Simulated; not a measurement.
# Sm2Tl4, PBE with spin-orbit coupling: a self-consistent calculation at fixed positions

Program: an electronic-structure code (development build), plane waves with its own PAW datasets. The cell is a known structure type with other elements put in, at an estimated volume. It was generated, and needn't be a real material.

## Input

Lengths are in Å, energies in eV and positions fractional. Keys for the starting density, mixing and convergence are left out.

```yaml
crystal:
  lattice:
    - [4.79223102, 4.79223102, 0.0]
    - [7.18834704, 2.39611602, -5.76587268]
    - [2.39611602, 7.18834704, -5.76587268]
  atoms:
    - { symbol: Sm, position: [0.0, 0.0, 0.0], spin: 5, spin_axis: [0.70711, 0.70711, 0.0] }
    - { symbol: Sm, position: [0.5, 0.5, 0.5], spin: 5, spin_axis: [0.70711, 0.70711, 0.0] }
    - { symbol: Tl, position: [0.25, 0.0, 0.5] }
    - { symbol: Tl, position: [0.75, 0.5, 0.0] }
    - { symbol: Tl, position: [0.25, 0.5, 0.0] }
    - { symbol: Tl, position: [0.75, 0.0, 0.5] }
kpoints:
  mp_grid: { grid: [4, 3, 3], shift: [0.5, 0.5, 0.5] }
magnetization:
  noncollinear: true
  spin_orbit: true
scf:
  occupations: { method: fermi_dirac }
hamiltonian:
  pseudopotentials: { kind: paw_fr }
  xc: pbe
basis:
  ecutwfc: 420
```

## Result

- Free energy: -62426.1997 eV per cell, -10404.3666 eV per atom (its zero depends on the PAW datasets)
- Energy extrapolated to zero smearing: -62425.8859 eV per cell
- Valence electrons: 84
- k-points at the start of the run: 12
- Spin: spinor wavefunctions
- Total spin moment of the cell: about (9.0, 9.0, -0.4) μB

Electrons near each atom are the smooth valence density's integral over a sphere (radii in Å: Sm 1.40, Tl 1.40). The spheres may overlap, only waves up to 11 Å⁻¹ are summed, and the values aren't ionic charges. The spin moments are the program's own, under a smooth weight round each atom that overlaps its neighbours', so an atom can show some of a neighbour's spin and they needn't add up to the total.

| Atom | Electrons | Spin moment (x, y, z), μB |
|---|---|---|
| Sm 1 | 13.64 | 3.88, 3.88, -0.16 |
| Sm 2 | 13.64 | 3.88, 3.88, -0.16 |
| Tl 3 | 11.25 | 0.02, 0.02, 0.00 |
| Tl 4 | 11.25 | 0.02, 0.02, 0.00 |
| Tl 5 | 11.25 | 0.02, 0.02, 0.00 |
| Tl 6 | 11.25 | 0.02, 0.02, 0.00 |

Long-wave Fourier components of the smooth valence density, as its integral over the cell times exp(-iG·r), in electrons:

| h k l | d, Å | Re | Im |
|---|---|---|---|
| 0 1 1 | 5.766 | -17.1 | 0.00 |
| 1 1 2 | 4.425 | 23.0 | 0.00 |
| 1 0 1 | 4.425 | 23.0 | 0.00 |
| 1 1 0 | 4.425 | 23.0 | 0.00 |
| 1 2 1 | 4.425 | 23.0 | 0.00 |
| 0 1 -1 | 3.389 | -11.6 | 0.00 |
| 2 2 2 | 3.389 | -11.6 | 0.00 |
| 1 2 3 | 2.998 | 17.6 | 0.00 |
| 1 -1 0 | 2.998 | 17.6 | 0.00 |
| 1 0 -1 | 2.998 | 17.6 | 0.00 |
| 1 3 2 | 2.998 | 17.6 | 0.00 |
| 0 0 2 | 2.921 | 44.0 | 0.00 |
| 0 2 0 | 2.921 | 44.0 | 0.00 |
| 2 1 1 | 2.921 | 43.9 | 0.00 |

This state isn't known to be the ground state. An open f shell has many self-consistent states, and a run often ends in a higher one.
